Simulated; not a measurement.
# VC, PBE with spin-orbit coupling: a self-consistent calculation at fixed positions

Program: an electronic-structure code (development build), plane waves with its own PAW datasets. The cell is a known structure type with other elements put in, at an estimated volume. It was generated, and needn't be a real material.

## Input

Lengths are in Å, energies in eV and positions fractional. Keys for the starting density, mixing and convergence are left out.

```yaml
crystal:
  lattice:
    - [2.80253608, 0.0, 0.0]
    - [-1.40126804, 2.4270713, 0.0]
    - [0.0, 0.0, 2.73714971]
  atoms:
    - { symbol: V, position: [0.0, 0.0, 0.0], spin: 2, spin_axis: [0.0, 0.0, 1.0] }
    - { symbol: C, position: [0.6667, 0.3333, 0.5] }
kpoints:
  mp_grid: { grid: [7, 7, 7], shift: [0.0, 0.0, 0.5] }
magnetization:
  noncollinear: true
  spin_orbit: true
scf:
  occupations: { method: fermi_dirac, width: 0.0403 }
hamiltonian:
  pseudopotentials: { kind: paw_fr }
  xc: pbe
basis:
  ecutwfc: 420
```

## Result

- Free energy: -3163.5819 eV per cell, -1581.7910 eV per atom (its zero depends on the PAW datasets)
- Energy extrapolated to zero smearing: -3163.5783 eV per cell
- Valence electrons: 17
- k-points at the start of the run: 112
- Spin: spinor wavefunctions
- Total spin moment of the cell: about (0.0, 0.0, 0.7) μB

Electrons near each atom are the smooth valence density's integral over a sphere (radii in Å: V 1.40, C 1.06). The spheres may overlap, only waves up to 11 Å⁻¹ are summed, and the values aren't ionic charges. The spin moments are the program's own, under a smooth weight round each atom that overlaps its neighbours', so an atom can show some of a neighbour's spin and they needn't add up to the total.

| Atom | Electrons | Spin moment (x, y, z), μB |
|---|---|---|
| V 1 | 13.00 | 0.00, 0.00, 0.58 |
| C 2 | 3.92 | 0.00, 0.00, 0.12 |

Long-wave Fourier components of the smooth valence density, as the integral over the cell of the density times exp(-iG·r), in electrons:

| h k l | d, Å | Re | Im |
|---|---|---|---|
| 0 0 1 | 2.737 | 5.54 | 0.00 |
| 0 1 0 | 2.427 | 6.11 | -1.58 |
| 1 0 0 | 2.427 | 6.11 | 1.58 |
| 1 -1 0 | 2.427 | 6.11 | -1.57 |
| 0 1 1 | 1.816 | 5.46 | 0.76 |
| 0 1 -1 | 1.816 | 5.46 | 0.76 |
| 1 0 1 | 1.816 | 5.46 | -0.76 |
| 1 0 -1 | 1.816 | 5.46 | -0.76 |
| 1 -1 1 | 1.816 | 5.46 | 0.76 |
| 1 -1 -1 | 1.816 | 5.46 | 0.76 |
| 1 1 0 | 1.401 | 3.60 | 0.00 |
| 2 -1 0 | 1.401 | 3.60 | 0.00 |
| 1 -2 0 | 1.401 | 3.60 | 0.00 |
| 0 0 2 | 1.369 | 3.31 | 0.00 |

This state isn't known to be the ground state.
